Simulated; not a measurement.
# Bi2Te2SSn, a composed functional: a self-consistent calculation at fixed positions

Program: an electronic-structure code (development build), plane waves with its own PAW datasets. The cell is a crystal's, with a point defect. It was generated, and needn't be a real material.

## Input

Lengths are in Å, energies in eV and positions fractional. Keys for the starting density, mixing and convergence are left out.

```yaml
crystal:
  lattice:
    - [4.537427, 0.120274, 0.071126]
    - [-2.164553, 3.956905, -0.104675]
    - [-2.067892, 1.092509, 10.897235]
  atoms:
    - { symbol: Bi, position: [0.093631, 0.906729, 0.33887] }
    - { symbol: Bi, position: [0.789171, 0.118539, 0.701191] }
    - { symbol: Te, position: [0.69968, 0.277213, 0.162878] }
    - { symbol: Te, position: [0.205515, 0.677337, 0.849208] }
    - { symbol: S, position: [0.542853, 0.394488, 0.528442] }
    - { symbol: Sn, position: [0.394463, 0.686214, 0.068665] }
kpoints:
  mp_grid: { grid: [5, 5, 2], shift: [0.0, 0.5, 0.5] }
magnetization:
  spin_polarized: false
scf:
  occupations: { method: gaussian, width: 0.0267 }
  lower_state_search: "off"
hamiltonian:
  pseudopotentials: { kind: paw }
  xc: { exchange: r2scan, correlation: pbesol }
basis:
  ecutwfc: 500
```

## Result

- Free energy: -45814.2753 eV per cell, -7635.7126 eV per atom (its zero depends on the PAW datasets)
- Energy extrapolated to zero smearing: -45814.2742 eV per cell
- Valence electrons: 82
- k-points at the start of the run: 25
- Spin: not polarised

Electrons near each atom are the smooth valence density's integral over a sphere (radii in Å: Bi 1.40, Te 1.40, S 1.32, Sn 1.40). The spheres may overlap, only waves up to 11 Å⁻¹ are summed, and the values aren't ionic charges.

| Atom | Electrons |
|---|---|
| Bi 1 | 12.62 |
| Bi 2 | 12.71 |
| Te 3 | 14.17 |
| Te 4 | 14.30 |
| S 5 | 5.19 |
| Sn 6 | 12.45 |

Long-wave Fourier components of the smooth valence density, as its integral over the cell times exp(-iG·r), in electrons:

| h k l | d, Å | Re | Im |
|---|---|---|---|
| 0 0 1 | 10.947 | 11.5 | -3.72 |
| 0 0 2 | 5.473 | -13.4 | -5.68 |
| 1 0 0 | 4.013 | -1.10 | -1.15 |
| 0 1 0 | 3.998 | 1.76 | 4.61 |
| 1 0 -1 | 3.912 | -10.2 | -10.7 |
| 0 1 1 | 3.865 | -13.7 | 8.30 |
| 1 -1 -1 | 3.812 | 0.73 | 18.5 |
| 1 -1 0 | 3.794 | -22.1 | 2.71 |
| 0 1 -1 | 3.655 | -8.06 | 10.6 |
| 0 0 3 | 3.649 | -5.03 | -11.4 |
| 1 0 1 | 3.639 | -6.61 | -3.54 |
| 1 -1 -2 | 3.434 | -1.81 | -2.95 |
| 1 0 -2 | 3.424 | -35.8 | -26.5 |
| 1 -1 1 | 3.393 | -31.0 | 4.91 |

This state isn't known to be the ground state.
